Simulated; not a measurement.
# YGa4Ti2, PBE with spin-orbit coupling: a self-consistent calculation at fixed positions

Program: an electronic-structure code (development build), plane waves with its own PAW datasets. The cell matches entry 1522456 of the Crystallography Open Database, at 1.023 times its volume per atom.

## Input

Lengths are in Å, energies in eV and positions fractional. Keys for the starting density, mixing and convergence are left out.

```yaml
crystal:
  lattice:
    - [-3.381848, 3.381848, 2.763119]
    - [3.381848, -3.381848, 2.763119]
    - [3.381848, 3.381848, -2.763119]
  atoms:
    - { symbol: "Y", position: [0.0, 0.0, 0.0] }
    - { symbol: Ga, position: [0.303, 0.303, 0.606] }
    - { symbol: Ga, position: [0.303, 0.697, 0.0] }
    - { symbol: Ga, position: [0.697, 0.697, 0.394] }
    - { symbol: Ga, position: [0.697, 0.303, 0.0] }
    - { symbol: Ti, position: [0.75, 0.25, 0.5] }
    - { symbol: Ti, position: [0.25, 0.75, 0.5] }
kpoints:
  mp_grid: { grid: [4, 4, 4], shift: [0.0, 0.0, 0.0] }
magnetization:
  noncollinear: true
  spin_orbit: true
scf:
  occupations: { method: fermi_dirac }
hamiltonian:
  pseudopotentials: { kind: paw_fr }
  xc: pbe
basis:
  ecutwfc: 420
```

## Result

- Free energy: -23985.1764 eV per cell, -3426.4538 eV per atom (its zero depends on the PAW datasets)
- Energy extrapolated to zero smearing: -23985.0839 eV per cell
- Valence electrons: 87
- k-points at the start of the run: 64 (the crystal's symmetry wasn't imposed)
- Spin: spinor wavefunctions, with every site's spin moment under 0.01 μB

Electrons near each atom are the smooth valence density's integral over a sphere (radii in Å: Y 1.40, Ga 1.40, Ti 1.40). The spheres may overlap, only waves up to 11 Å⁻¹ are summed, and the values aren't ionic charges.

| Atom | Electrons |
|---|---|
| Y 1 | 8.82 |
| Ga 2 | 12.19 |
| Ga 3 | 12.19 |
| Ga 4 | 12.19 |
| Ga 5 | 12.19 |
| Ti 6 | 10.86 |
| Ti 7 | 10.86 |

Long-wave Fourier components of the smooth valence density, as its integral over the cell times exp(-iG·r), in electrons:

| h k l | d, Å | Re | Im |
|---|---|---|---|
| 0 0 1 | 4.783 | -6.74 | 0.00 |
| 1 -1 0 | 4.783 | -6.74 | 0.00 |
| 0 1 0 | 4.279 | -6.58 | 0.00 |
| 0 1 -1 | 4.279 | -6.58 | 0.00 |
| 1 0 0 | 4.279 | -6.58 | 0.00 |
| 1 0 -1 | 4.279 | -6.58 | 0.00 |
| 1 -1 1 | 3.382 | -8.56 | 0.00 |
| 1 -1 -1 | 3.382 | -8.56 | 0.00 |
| 1 1 -1 | 2.763 | 26.2 | 0.00 |
| 2 -1 -1 | 2.653 | 13.1 | 0.00 |
| 0 1 1 | 2.653 | 13.1 | 0.00 |
| 0 1 -2 | 2.653 | 13.1 | 0.00 |
| 1 0 1 | 2.653 | 13.1 | 0.00 |
| 1 0 -2 | 2.653 | 13.1 | 0.00 |

This state isn't known to be the ground state.
